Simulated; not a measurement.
# PdO2Ag2, PBE with spin-orbit coupling: a self-consistent calculation at fixed positions

Program: an electronic-structure code (development build), plane waves with its own PAW datasets. The cell is strained, with displaced atoms. It was generated, and needn't be a real material.

## Input

Lengths are in Å, energies in eV and positions fractional. Keys for the starting density, mixing and convergence are left out.

```yaml
crystal:
  lattice:
    - [0.001766, 3.028221, 0.008252]
    - [4.551693, 0.002675, -0.00325]
    - [2.28026, 1.501871, -4.975854]
  atoms:
    - { symbol: Pd, position: [0.032302, 0.011926, 0.977192], spin: 1, spin_axis: [0.40175, 0.26461, -0.87668] }
    - { symbol: O, position: [0.375087, 0.885688, 0.247237] }
    - { symbol: O, position: [0.629207, 0.16423, 0.732465] }
    - { symbol: Ag, position: [0.34533, 0.385155, 0.285861] }
    - { symbol: Ag, position: [0.642653, 0.649474, 0.719047] }
kpoints:
  mp_grid: { grid: [6, 4, 4], shift: [0.5, 0.5, 0.0] }
magnetization:
  noncollinear: true
  spin_orbit: true
scf:
  occupations: { method: fermi_dirac }
hamiltonian:
  pseudopotentials: { kind: paw_fr }
  xc: pbe
basis:
  ecutwfc: 420
```

## Result

- Free energy: -23291.2236 eV per cell, -4658.2447 eV per atom (its zero depends on the PAW datasets)
- Energy extrapolated to zero smearing: -23291.2162 eV per cell
- Valence electrons: 68
- k-points at the start of the run: 96
- Spin: spinor wavefunctions, with every site's spin moment under 0.01 μB

Electrons near each atom are the smooth valence density's integral over a sphere (radii in Å: Pd 1.40, O 0.95, Ag 1.40). The spheres may overlap, only waves up to 11 Å⁻¹ are summed, and the values aren't ionic charges.

| Atom | Electrons |
|---|---|
| Pd 1 | 17.85 |
| O 2 | 5.61 |
| O 3 | 5.68 |
| Ag 4 | 17.97 |
| Ag 5 | 17.99 |

Long-wave Fourier components of the smooth valence density, as its integral over the cell times exp(-iG·r), in electrons:

| h k l | d, Å | Re | Im |
|---|---|---|---|
| 0 0 1 | 4.978 | 7.74 | 2.21 |
| 0 1 1 | 4.142 | 4.02 | 2.44 |
| 0 1 0 | 4.137 | 0.15 | 0.16 |
| 1 0 0 | 2.902 | -9.57 | -2.75 |
| 1 0 1 | 2.893 | -10.9 | -1.33 |
| 0 1 2 | 2.683 | 25.4 | -0.58 |
| 0 1 -1 | 2.680 | 23.7 | -2.70 |
| 1 1 1 | 2.523 | 24.0 | -2.39 |
| 1 -1 0 | 2.520 | 23.7 | 0.80 |
| 0 0 2 | 2.489 | -17.9 | 2.43 |
| 0 2 1 | 2.276 | 34.5 | -6.33 |
| 1 1 0 | 2.254 | 5.44 | -2.23 |
| 1 -1 -1 | 2.253 | 2.33 | -3.31 |
| 1 1 2 | 2.247 | 4.37 | 0.52 |

This state isn't known to be the ground state.
